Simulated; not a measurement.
# Cd4Au4Eu4, PBE: a self-consistent calculation at fixed positions

Program: an electronic-structure code (development build), plane waves with its own PAW datasets. The cell is strained, with displaced atoms. It was generated, and needn't be a real material.

## Input

Lengths are in Å, energies in eV and positions fractional. Keys for the starting density, mixing and convergence are left out.

```yaml
crystal:
  lattice:
    - [7.482074, -0.076435, 0.017493]
    - [-0.045605, 4.462743, -0.018293]
    - [0.020351, -0.035668, 8.717043]
  atoms:
    - { symbol: Cd, position: [0.153886, 0.289161, 0.064768] }
    - { symbol: Cd, position: [0.334829, 0.772191, 0.54852] }
    - { symbol: Cd, position: [0.667909, 0.26928, 0.425132] }
    - { symbol: Cd, position: [0.84477, 0.757164, 0.937881] }
    - { symbol: Au, position: [0.274983, 0.250141, 0.397121] }
    - { symbol: Au, position: [0.243581, 0.748769, 0.862795] }
    - { symbol: Au, position: [0.763495, 0.281694, 0.134783] }
    - { symbol: Au, position: [0.731269, 0.718581, 0.631098] }
    - { symbol: Eu, position: [0.034434, 0.281604, 0.685448] }
    - { symbol: Eu, position: [0.465195, 0.793989, 0.185951] }
    - { symbol: Eu, position: [0.527881, 0.262056, 0.818733] }
    - { symbol: Eu, position: [0.951008, 0.723576, 0.323884] }
kpoints:
  mp_grid: { grid: [3, 4, 2], shift: [0.0, 0.5, 0.5] }
magnetization:
  spin_polarized: false
scf:
  occupations: { method: fermi_dirac }
  lower_state_search: "off"
hamiltonian:
  pseudopotentials: { kind: paw }
  xc: pbe
basis:
  ecutwfc: 420
```

## Result

- Free energy: -120661.3599 eV per cell, -10055.1133 eV per atom (its zero depends on the PAW datasets)
- Energy extrapolated to zero smearing: -120659.6076 eV per cell
- Valence electrons: 224
- k-points at the start of the run: 12
- Spin: not polarised

Electrons near each atom are the smooth valence density's integral over a sphere (radii in Å: Cd 1.40, Au 1.40, Eu 1.40). The spheres may overlap, only waves up to 11 Å⁻¹ are summed, and the values aren't ionic charges.

| Atom | Electrons |
|---|---|
| Cd 1 | 18.76 |
| Cd 2 | 18.91 |
| Cd 3 | 18.89 |
| Cd 4 | 18.79 |
| Au 5 | 17.93 |
| Au 6 | 17.89 |
| Au 7 | 17.93 |
| Au 8 | 17.89 |
| Eu 9 | 14.73 |
| Eu 10 | 14.71 |
| Eu 11 | 14.71 |
| Eu 12 | 14.74 |

Long-wave Fourier components of the smooth valence density, as its integral over the cell times exp(-iG·r), in electrons:

| h k l | d, Å | Re | Im |
|---|---|---|---|
| 0 0 1 | 8.717 | -3.49 | -0.47 |
| 1 0 0 | 7.481 | -0.70 | 0.99 |
| 1 0 1 | 5.690 | 21.6 | 3.46 |
| 1 0 -1 | 5.664 | 12.1 | 0.80 |
| 0 1 0 | 4.462 | -11.2 | 0.07 |
| 0 0 2 | 4.358 | 11.7 | 4.33 |
| 0 1 -1 | 3.985 | 21.2 | 1.29 |
| 0 1 1 | 3.959 | -22.3 | -0.53 |
| 1 -1 0 | 3.867 | -8.28 | -6.35 |
| 1 1 0 | 3.798 | -7.97 | -5.89 |
| 1 0 2 | 3.773 | 11.4 | -9.88 |
| 1 0 -2 | 3.758 | -8.60 | -4.08 |
| 2 0 0 | 3.740 | -39.7 | 5.18 |
| 1 -1 1 | 3.547 | 3.71 | 12.8 |

This state isn't known to be the ground state.
